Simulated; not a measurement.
# Ni4W, PBEsol: a self-consistent calculation at fixed positions

Program: an electronic-structure code (development build), plane waves with its own PAW datasets. The cell is strained, with displaced atoms. It was generated, and needn't be a real material.

## Input

Lengths are in Å, energies in eV and positions fractional. Keys for the starting density, mixing and convergence are left out.

```yaml
crystal:
  lattice:
    - [-0.001853, 0.001558, 3.516254]
    - [2.836638, -2.833967, 1.755377]
    - [2.84292, 2.838396, -1.758364]
  atoms:
    - { symbol: Ni, position: [0.383603, 0.794178, 0.584871] }
    - { symbol: Ni, position: [0.21058, 0.364075, 0.793783] }
    - { symbol: Ni, position: [0.566975, 0.212625, 0.392046] }
    - { symbol: Ni, position: [0.848245, 0.559639, 0.250018] }
    - { symbol: W, position: [0.041619, 0.979204, 0.035584] }
kpoints:
  mp_grid: { grid: [6, 5, 5], shift: [0.5, 0.0, 0.5] }
magnetization:
  spin_polarized: false
scf:
  occupations: { method: fermi_dirac, width: 0.0775 }
  lower_state_search: "off"
hamiltonian:
  pseudopotentials: { kind: paw }
  xc: pbesol
basis:
  ecutwfc: 420
```

## Result

- Free energy: -33476.4984 eV per cell, -6695.2997 eV per atom (its zero depends on the PAW datasets)
- Energy extrapolated to zero smearing: -33476.4533 eV per cell
- Valence electrons: 86
- k-points at the start of the run: 75
- Spin: not polarised

Electrons near each atom are the smooth valence density's integral over a sphere (radii in Å: Ni 1.38, W 1.40). The spheres may overlap, only waves up to 11 Å⁻¹ are summed, and the values aren't ionic charges.

| Atom | Electrons |
|---|---|
| Ni 1 | 18.20 |
| Ni 2 | 18.13 |
| Ni 3 | 18.34 |
| Ni 4 | 18.25 |
| W 5 | 12.71 |

Long-wave Fourier components of the smooth valence density, as the integral over the cell of the density times exp(-iG·r), in electrons:

| h k l | d, Å | Re | Im |
|---|---|---|---|
| 0 0 1 | 4.017 | -11.6 | -4.53 |
| 0 1 0 | 4.011 | -7.02 | -4.86 |
| 1 0 -1 | 2.991 | -5.34 | 1.67 |
| 1 0 0 | 2.990 | -4.32 | -7.53 |
| 1 1 0 | 2.988 | -7.86 | -1.12 |
| 1 1 -1 | 2.988 | -4.40 | 1.30 |
| 0 1 1 | 2.840 | -1.22 | -0.47 |
| 0 1 -1 | 2.837 | -1.43 | -5.17 |
| 1 0 -2 | 2.060 | -5.23 | -0.43 |
| 1 -1 -1 | 2.059 | 45.5 | -4.53 |
| 1 0 1 | 2.059 | 43.8 | -3.53 |
| 1 1 1 | 2.059 | -3.36 | 0.89 |
| 1 1 -2 | 2.058 | 44.8 | 7.73 |
| 1 -1 0 | 2.058 | -8.25 | -5.98 |

This state isn't known to be the ground state. Spin polarisation was switched off, and a magnetic state may lie much lower.
